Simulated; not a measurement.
# MnO3Y, r2SCAN: a self-consistent calculation at fixed positions

Program: an electronic-structure code (development build), plane waves with its own PAW datasets. The cell is a known structure type with other elements put in, at an estimated volume. It was generated, and needn't be a real material.

## Input

Lengths are in Å, energies in eV and positions fractional. Keys for the starting density, mixing and convergence are left out.

```yaml
crystal:
  lattice:
    - [4.03256867, 0.0, 0.0]
    - [0.0, 4.03256867, 0.0]
    - [0.0, 0.0, 4.03256867]
  atoms:
    - { symbol: Mn, position: [0.0, 0.0, 0.0], spin: 4.0 }
    - { symbol: O, position: [0.5, 0.0, 0.0] }
    - { symbol: O, position: [0.0, 0.5, 0.0] }
    - { symbol: O, position: [0.0, 0.0, 0.5] }
    - { symbol: "Y", position: [0.5, 0.5, 0.5] }
kpoints:
  mp_grid: { grid: [5, 5, 5], shift: [0.5, 0.5, 0.5] }
magnetization:
  spin_polarized: true
scf:
  occupations: { method: fermi_dirac }
hamiltonian:
  pseudopotentials: { kind: paw }
  xc: r2scan
basis:
  ecutwfc: 500
```

## Result

- Free energy: -9474.6767 eV per cell, -1894.9353 eV per atom (its zero depends on the PAW datasets)
- Energy extrapolated to zero smearing: -9474.6707 eV per cell
- Valence electrons: 44
- k-points at the start of the run: 10
- Spin: collinear
- Total spin moment of the cell: about 4.0 μB

Electrons near each atom are the smooth valence density's integral over a sphere (radii in Å: Mn 1.40, O 0.95, Y 1.40). The spheres may overlap, only waves up to 11 Å⁻¹ are summed, and the values aren't ionic charges. The spin moments are the program's own, from other spheres that don't overlap.

| Atom | Electrons | Spin moment, μB |
|---|---|---|
| Mn 1 | 14.87 | 3.47 |
| O 2 | 5.67 | 0.02 |
| O 3 | 5.67 | 0.02 |
| O 4 | 5.67 | 0.02 |
| Y 5 | 8.41 | 0.01 |

Long-wave Fourier components of the smooth valence density, as the integral over the cell of the density times exp(-iG·r), in electrons:

| h k l | d, Å | Re | Im |
|---|---|---|---|
| 0 0 1 | 4.033 | 10.3 | 0.00 |
| 0 1 0 | 4.033 | 10.3 | 0.00 |
| 1 0 0 | 4.033 | 10.3 | 0.00 |
| 0 1 1 | 2.852 | 10.4 | 0.00 |
| 0 1 -1 | 2.852 | 10.4 | 0.00 |
| 1 0 1 | 2.852 | 10.4 | 0.00 |
| 1 0 -1 | 2.852 | 10.4 | 0.00 |
| 1 1 0 | 2.852 | 10.4 | 0.00 |
| 1 -1 0 | 2.852 | 10.4 | 0.00 |
| 1 1 1 | 2.328 | -6.06 | 0.00 |
| 1 1 -1 | 2.328 | -6.06 | 0.00 |
| 1 -1 1 | 2.328 | -6.06 | 0.00 |
| 1 -1 -1 | 2.328 | -6.06 | 0.00 |
| 0 0 2 | 2.016 | 19.6 | 0.00 |

This state isn't known to be the ground state.
